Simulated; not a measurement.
# H4Li4Rh, a composed functional: a self-consistent calculation at fixed positions

Program: an electronic-structure code (development build), plane waves with its own PAW datasets. The cell is a crystal's, with a point defect. It was generated, and needn't be a real material.

## Input

Lengths are in Å, energies in eV and positions fractional. Keys for the starting density, mixing and convergence are left out.

```yaml
crystal:
  lattice:
    - [-0.018772, 0.086017, 3.95099]
    - [3.062301, -2.982154, 1.894757]
    - [3.130953, 3.032034, -1.923684]
  atoms:
    - { symbol: H, position: [0.216285, 0.183953, 0.610667] }
    - { symbol: Li, position: [0.413889, 0.379963, 0.208182] }
    - { symbol: Li, position: [0.801217, 0.818195, 0.413788] }
    - { symbol: Li, position: [0.604879, 0.613344, 0.819597] }
    - { symbol: H, position: [0.30509, 0.783263, 0.371005] }
    - { symbol: Li, position: [0.091555, 0.644335, 0.795703] }
    - { symbol: H, position: [0.712299, 0.213739, 0.660986] }
    - { symbol: H, position: [0.928819, 0.349744, 0.221359] }
    - { symbol: Rh, position: [0.013384, 0.014488, 0.974371] }
kpoints:
  mp_grid: { grid: [5, 4, 4], shift: [0.5, 0.0, 0.5] }
magnetization:
  spin_polarized: false
scf:
  occupations: { method: fermi_dirac, width: 0.0199 }
  lower_state_search: "off"
hamiltonian:
  pseudopotentials: { kind: paw }
  xc: { exchange: { pbe: 0.9, slater: 0.1 }, correlation: lyp }
total_charge: 2
basis:
  ecutwfc: 420
```

## Result

- Free energy: -7271.3685 eV per cell, -807.9298 eV per atom (its zero depends on the PAW datasets)
- Energy extrapolated to zero smearing: -7271.3671 eV per cell
- Valence electrons: 31
- k-points at the start of the run: 40
- Spin: not polarised

Electrons near each atom are the smooth valence density's integral over a sphere (radii in Å: H 0.66, Li 1.40, Rh 1.40). The spheres may overlap, only waves up to 11 Å⁻¹ are summed, and the values aren't ionic charges.

| Atom | Electrons |
|---|---|
| H 1 | 0.42 |
| Li 2 | 2.73 |
| Li 3 | 2.75 |
| Li 4 | 2.80 |
| H 5 | 0.61 |
| Li 6 | 4.53 |
| H 7 | 0.67 |
| H 8 | 0.58 |
| Rh 9 | 16.19 |

Long-wave Fourier components of the smooth valence density, as its integral over the cell times exp(-iG·r), in electrons:

| h k l | d, Å | Re | Im |
|---|---|---|---|
| 0 0 1 | 4.380 | 12.1 | 2.76 |
| 0 1 0 | 4.309 | 9.88 | 1.12 |
| 1 0 0 | 3.382 | 11.0 | -0.30 |
| 1 0 -1 | 3.344 | 10.9 | -4.78 |
| 1 1 0 | 3.314 | 11.3 | 0.04 |
| 1 1 -1 | 3.250 | 10.4 | -4.67 |
| 0 1 1 | 3.096 | 6.61 | -0.61 |
| 0 1 -1 | 3.048 | 9.94 | -2.59 |
| 1 0 1 | 2.296 | 6.88 | 0.61 |
| 1 -1 0 | 2.285 | 10.2 | -0.29 |
| 1 1 1 | 2.284 | 10.1 | -0.41 |
| 1 -1 -1 | 2.283 | 6.82 | 0.07 |
| 1 0 -2 | 2.261 | 9.48 | -2.66 |
| 1 2 0 | 2.223 | 6.25 | -3.07 |

This state isn't known to be the ground state.
